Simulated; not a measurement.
# N6Mg6B2, PBE: a self-consistent calculation at fixed positions

Program: an electronic-structure code (development build), plane waves with its own PAW datasets. The cell matches entry 1511235 of the Crystallography Open Database, at 1.028 times its volume per atom.

## Input

Lengths are in Å, energies in eV and positions fractional. Keys for the starting density, mixing and convergence are left out.

```yaml
crystal:
  lattice:
    - [1.788662, 3.098042, 0.0]
    - [-1.788652, 3.098042, 0.0]
    - [0.0, 0.0, 16.183606]
  atoms:
    - { symbol: "N", position: [0.3333, 0.3334, 0.25] }
    - { symbol: "N", position: [0.6666, 0.6667, 0.75] }
    - { symbol: "N", position: [0.0, 0.0, 0.0834] }
    - { symbol: "N", position: [0.0, 0.0, 0.5834] }
    - { symbol: "N", position: [0.0, 0.0, 0.4166] }
    - { symbol: "N", position: [0.0, 0.0, 0.9166] }
    - { symbol: Mg, position: [0.3333, 0.3334, 0.1231] }
    - { symbol: Mg, position: [0.6666, 0.6667, 0.6231] }
    - { symbol: Mg, position: [0.3333, 0.3334, 0.3769] }
    - { symbol: Mg, position: [0.6667, 0.6667, 0.8769] }
    - { symbol: Mg, position: [0.0, 0.0, 0.25] }
    - { symbol: Mg, position: [0.0, 0.0, 0.75] }
    - { symbol: B, position: [0.0, 0.0, 0.0] }
    - { symbol: B, position: [0.0, 0.0, 0.5] }
kpoints:
  mp_grid: { grid: [6, 6, 2], shift: [0.0, 0.0, 0.5] }
magnetization:
  spin_polarized: false
scf:
  occupations: { method: fermi_dirac }
  lower_state_search: "off"
hamiltonian:
  pseudopotentials: { kind: paw }
  xc: pbe
basis:
  ecutwfc: 420
```

## Result

- Free energy: -14170.6352 eV per cell, -1012.1882 eV per atom (its zero depends on the PAW datasets)
- Energy extrapolated to zero smearing: -14170.6351 eV per cell
- Valence electrons: 96
- k-points at the start of the run: 36
- Spin: not polarised

Electrons near each atom are the smooth valence density's integral over a sphere (radii in Å: N 1.02, Mg 1.40, B 1.15). The spheres may overlap, only waves up to 11 Å⁻¹ are summed, and the values aren't ionic charges.

| Atom | Electrons |
|---|---|
| N 1 | 4.93 |
| N 2 | 4.93 |
| N 3 | 5.15 |
| N 4 | 5.15 |
| N 5 | 5.15 |
| N 6 | 5.15 |
| Mg 7 | 9.39 |
| Mg 8 | 9.39 |
| Mg 9 | 9.39 |
| Mg 10 | 9.39 |
| Mg 11 | 9.49 |
| Mg 12 | 9.49 |
| B 13 | 4.33 |
| B 14 | 4.33 |

Long-wave Fourier components of the smooth valence density, as its integral over the cell times exp(-iG·r), in electrons:

| h k l | d, Å | Re | Im |
|---|---|---|---|
| 0 0 2 | 8.092 | -12.8 | 0.00 |
| 0 0 4 | 4.046 | -12.0 | 0.00 |
| 1 0 0 | 3.098 | 13.5 | 0.00 |
| 1 1 0 | 3.098 | 13.5 | 0.00 |
| 0 1 0 | 3.098 | 13.5 | 0.01 |
| 1 0 1 | 3.043 | -23.7 | 0.00 |
| 1 0 -1 | 3.043 | 23.7 | 0.01 |
| 1 1 1 | 3.043 | 23.7 | 0.00 |
| 1 1 -1 | 3.043 | -23.7 | 0.00 |
| 0 1 1 | 3.043 | -23.7 | 0.01 |
| 0 1 -1 | 3.043 | 23.7 | -0.01 |
| 1 0 2 | 2.893 | -1.53 | 0.00 |
| 1 0 -2 | 2.893 | -1.52 | 0.00 |
| 1 1 2 | 2.893 | -1.53 | 0.00 |

This state isn't known to be the ground state.
